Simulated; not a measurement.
# Ru15Lu5B10, a composed functional: a self-consistent calculation at fixed positions

Program: an electronic-structure code (development build), plane waves with its own PAW datasets. The cell is a slab in vacuum. It was generated, and needn't be a real material.

## Input

Lengths are in Å, energies in eV and positions fractional. Keys for the starting density, mixing and convergence are left out.

```yaml
crystal:
  lattice:
    - [5.387156, 0.0, 0.0]
    - [-0.011264, -2.995814, 0.0]
    - [0.0, 0.0, 38.74544393]
  atoms:
    - { symbol: Ru, position: [0.635682, 0.501122, 0.23656654] }
    - { symbol: Ru, position: [0.184476, 0.410891, 0.35575425] }
    - { symbol: Ru, position: [0.64558, 0.480776, 0.47865953] }
    - { symbol: Ru, position: [0.20392, 0.467974, 0.5965786] }
    - { symbol: Ru, position: [0.617909, 0.466895, 0.72005062] }
    - { symbol: Ru, position: [0.889372, 0.49902, 0.2930528] }
    - { symbol: Ru, position: [0.376245, 0.489447, 0.41822773] }
    - { symbol: Ru, position: [0.879193, 0.607641, 0.53724424] }
    - { symbol: Ru, position: [0.41362, 0.551882, 0.65333156] }
    - { symbol: Ru, position: [0.916795, 0.515024, 0.78061937] }
    - { symbol: Ru, position: [0.13429, 0.493222, 0.22883856] }
    - { symbol: Ru, position: [0.674106, 0.454667, 0.35759591] }
    - { symbol: Ru, position: [0.192614, 0.492519, 0.47909111] }
    - { symbol: Ru, position: [0.640298, 0.436273, 0.5960425] }
    - { symbol: Ru, position: [0.205096, 0.514629, 0.71820084] }
    - { symbol: Lu, position: [0.408497, 0.978991, 0.29466201] }
    - { symbol: Lu, position: [0.92777, 0.004841, 0.41466513] }
    - { symbol: Lu, position: [0.437316, 0.962076, 0.53787405] }
    - { symbol: Lu, position: [0.935681, 0.997274, 0.66007384] }
    - { symbol: Lu, position: [0.378775, 0.999431, 0.77763792] }
    - { symbol: B, position: [0.405796, 0.973852, 0.21938063] }
    - { symbol: B, position: [0.929073, 0.958757, 0.34088124] }
    - { symbol: B, position: [0.461416, 0.971345, 0.45755872] }
    - { symbol: B, position: [0.897816, 0.991954, 0.57484799] }
    - { symbol: B, position: [0.408629, 0.931426, 0.70059056] }
    - { symbol: B, position: [0.977752, 0.957677, 0.25119898] }
    - { symbol: B, position: [0.382224, 0.991158, 0.37262029] }
    - { symbol: B, position: [0.936858, 0.965225, 0.49498316] }
    - { symbol: B, position: [0.444528, 0.921706, 0.61815334] }
    - { symbol: B, position: [0.985397, 0.035417, 0.73280085] }
kpoints:
  mp_grid: { grid: [4, 6, 1], shift: [0.0, 0.0, 0.0] }
magnetization:
  spin_polarized: false
scf:
  occupations: { method: fermi_dirac, width: 0.0951 }
  lower_state_search: "off"
hamiltonian:
  pseudopotentials: { kind: paw }
  xc: { exchange: r2scan, correlation: pbe }
efield:
  axis: 3
  dipole_correction: true
basis:
  ecutwfc: 500
```

## Result

- Free energy: -163623.3985 eV per cell, -5454.1133 eV per atom (its zero depends on the PAW datasets)
- Energy extrapolated to zero smearing: -163623.1193 eV per cell
- Valence electrons: 395
- k-points at the start of the run: 14
- Spin: not polarised

Electrons near each atom are the smooth valence density's integral over a sphere (radii in Å: Ru 1.40, Lu 1.40, B 1.15). The spheres may overlap, only waves up to 11 Å⁻¹ are summed, and the values aren't ionic charges.

| Atom | Electrons |
|---|---|
| Ru 1 | 15.49 |
| Ru 2 | 16.08 |
| Ru 3 | 15.89 |
| Ru 4 | 15.66 |
| Ru 5 | 15.80 |
| Ru 6 | 15.36 |
| Ru 7 | 15.56 |
| Ru 8 | 15.88 |
| Ru 9 | 15.93 |
| Ru 10 | 14.97 |
| Ru 11 | 15.80 |
| Ru 12 | 15.58 |
| Ru 13 | 15.68 |
| Ru 14 | 15.97 |
| Ru 15 | 16.42 |
| Lu 16 | 22.96 |
| Lu 17 | 22.99 |
| Lu 18 | 23.16 |
| Lu 19 | 22.91 |
| Lu 20 | 23.00 |
| B 21 | 3.12 |
| B 22 | 3.22 |
| B 23 | 3.52 |
| B 24 | 3.36 |
| B 25 | 3.93 |
| B 26 | 3.49 |
| B 27 | 3.65 |
| B 28 | 3.26 |
| B 29 | 4.10 |
| B 30 | 3.13 |

Long-wave Fourier components of the smooth valence density, as its integral over the cell times exp(-iG·r), in electrons:

| h k l | d, Å | Re | Im |
|---|---|---|---|
| 0 0 1 | 38.745 | -197 | 10.3 |
| 0 0 2 | 19.373 | -62.7 | 4.54 |
| 0 0 3 | 12.915 | 35.5 | -4.71 |
| 0 0 4 | 9.686 | 52.2 | -11.7 |
| 0 0 5 | 7.749 | 5.42 | 2.41 |
| 0 0 6 | 6.458 | -34.3 | 8.27 |
| 0 0 7 | 5.535 | -21.2 | 15.9 |
| 1 0 0 | 5.387 | -18.3 | -19.1 |
| 1 0 1 | 5.336 | 16.8 | -2.73 |
| 1 0 -1 | 5.336 | 0.87 | 7.49 |
| 1 0 2 | 5.190 | 2.63 | 19.4 |
| 1 0 -2 | 5.190 | -0.22 | 6.47 |
| 1 0 3 | 4.972 | 0.05 | -13.2 |
| 1 0 -3 | 4.972 | 16.8 | 14.5 |

This state isn't known to be the ground state.
